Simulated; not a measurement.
# SeSr, LDA with spin-orbit coupling: a self-consistent calculation at fixed positions

Program: an electronic-structure code (development build), plane waves with its own PAW datasets. The cell is a known structure type with other elements put in, at an estimated volume. It was generated, and needn't be a real material.

## Input

Lengths are in Å, energies in eV and positions fractional. Keys for the starting density, mixing and convergence are left out.

```yaml
crystal:
  lattice:
    - [0.0, 3.11628, 3.11628]
    - [3.11628, 0.0, 3.11628]
    - [3.11628, 3.11628, 0.0]
  atoms:
    - { symbol: Se, position: [0.0, 0.0, 0.0] }
    - { symbol: Sr, position: [0.5, 0.5, 0.5] }
kpoints:
  mp_grid: { grid: [5, 5, 5], shift: [0.0, 0.0, 0.0] }
magnetization:
  noncollinear: true
  spin_orbit: true
scf:
  occupations: { method: methfessel_paxton, width: 0.015 }
hamiltonian:
  pseudopotentials: { kind: paw_fr }
  xc: lda
basis:
  ecutwfc: 420
```

## Result

- Free energy: -8832.5559 eV per cell, -4416.2780 eV per atom (its zero depends on the PAW datasets)
- Energy extrapolated to zero smearing: -8832.5559 eV per cell
- Valence electrons: 26
- k-points at the start of the run: 10
- Spin: spinor wavefunctions, with every site's spin moment under 0.01 μB

Electrons near each atom are the smooth valence density's integral over a sphere (radii in Å: Se 1.40, Sr 1.40). The spheres may overlap, only waves up to 11 Å⁻¹ are summed, and the values aren't ionic charges.

| Atom | Electrons |
|---|---|
| Se 1 | 15.09 |
| Sr 2 | 8.05 |

Long-wave Fourier components of the smooth valence density, as its integral over the cell times exp(-iG·r), in electrons:

| h k l | d, Å | Re | Im |
|---|---|---|---|
| 0 0 1 | 3.598 | 6.61 | 0.00 |
| 0 1 0 | 3.598 | 6.61 | 0.00 |
| 1 0 0 | 3.598 | 6.61 | 0.00 |
| 1 1 1 | 3.598 | 6.61 | 0.00 |
| 0 1 1 | 3.116 | 16.1 | 0.00 |
| 1 0 1 | 3.116 | 16.1 | 0.00 |
| 1 1 0 | 3.116 | 16.1 | 0.00 |
| 0 1 -1 | 2.204 | 11.4 | 0.00 |
| 1 0 -1 | 2.204 | 11.4 | 0.00 |
| 1 1 2 | 2.204 | 11.4 | 0.00 |
| 1 2 1 | 2.204 | 11.4 | 0.00 |
| 1 -1 0 | 2.204 | 11.4 | 0.00 |
| 2 1 1 | 2.204 | 11.4 | 0.00 |
| 0 1 2 | 1.879 | 5.26 | 0.00 |

This state isn't known to be the ground state.
